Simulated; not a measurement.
# Mg4La2, PBE: a self-consistent calculation at fixed positions

Program: an electronic-structure code (development build), plane waves with its own PAW datasets. The cell is a crystal's, with a point defect. It was generated, and needn't be a real material.

## Input

Lengths are in Å, energies in eV and positions fractional. Keys for the starting density, mixing and convergence are left out.

```yaml
crystal:
  lattice:
    - [-0.181128, 4.314579, 4.485373]
    - [4.187298, -0.03141, 4.335655]
    - [4.323703, 4.301265, -0.167815]
  atoms:
    - { symbol: Mg, position: [0.707164, 0.638135, 0.576177] }
    - { symbol: Mg, position: [0.077154, 0.667446, 0.681726] }
    - { symbol: La, position: [0.636232, 0.621803, 0.110646] }
    - { symbol: Mg, position: [0.666472, 0.098363, 0.628201] }
    - { symbol: La, position: [0.017852, 0.006491, 0.979806] }
    - { symbol: Mg, position: [0.22307, 0.22916, 0.218423] }
kpoints:
  mp_grid: { grid: [4, 4, 4], shift: [0.5, 0.5, 0.5] }
magnetization:
  spin_polarized: false
scf:
  occupations: { method: gaussian, width: 0.2677 }
  lower_state_search: "off"
hamiltonian:
  pseudopotentials: { kind: paw }
  xc: pbe
basis:
  ecutwfc: 420
```

## Result

- Free energy: -20193.8258 eV per cell, -3365.6376 eV per atom (its zero depends on the PAW datasets)
- Energy extrapolated to zero smearing: -20193.7147 eV per cell
- Valence electrons: 62
- k-points at the start of the run: 32
- Spin: not polarised

Electrons near each atom are the smooth valence density's integral over a sphere (radii in Å: Mg 1.40, La 1.40). The spheres may overlap, only waves up to 11 Å⁻¹ are summed, and the values aren't ionic charges.

| Atom | Electrons |
|---|---|
| Mg 1 | 9.00 |
| Mg 2 | 9.08 |
| La 3 | 8.38 |
| Mg 4 | 9.02 |
| La 5 | 8.24 |
| Mg 6 | 8.80 |

Long-wave Fourier components of the smooth valence density, as its integral over the cell times exp(-iG·r), in electrons:

| h k l | d, Å | Re | Im |
|---|---|---|---|
| 1 0 0 | 5.193 | 5.04 | 8.23 |
| 0 0 1 | 5.171 | -2.24 | 5.79 |
| 0 1 0 | 4.967 | 0.31 | 5.34 |
| 1 1 1 | 4.919 | -8.67 | -3.12 |
| 1 1 0 | 4.486 | -5.99 | -0.45 |
| 0 1 1 | 4.338 | -6.30 | -2.21 |
| 1 0 1 | 4.323 | -4.89 | -4.09 |
| 1 0 -1 | 3.236 | 13.7 | -12.2 |
| 0 1 -1 | 3.120 | 14.0 | -4.32 |
| 2 1 1 | 3.106 | 8.45 | 6.43 |
| 1 -1 0 | 3.078 | 9.28 | -4.30 |
| 1 1 2 | 3.046 | 10.9 | -1.06 |
| 1 2 1 | 3.012 | 5.81 | 2.37 |
| 1 1 -1 | 2.743 | 17.5 | -11.3 |

This state isn't known to be the ground state.
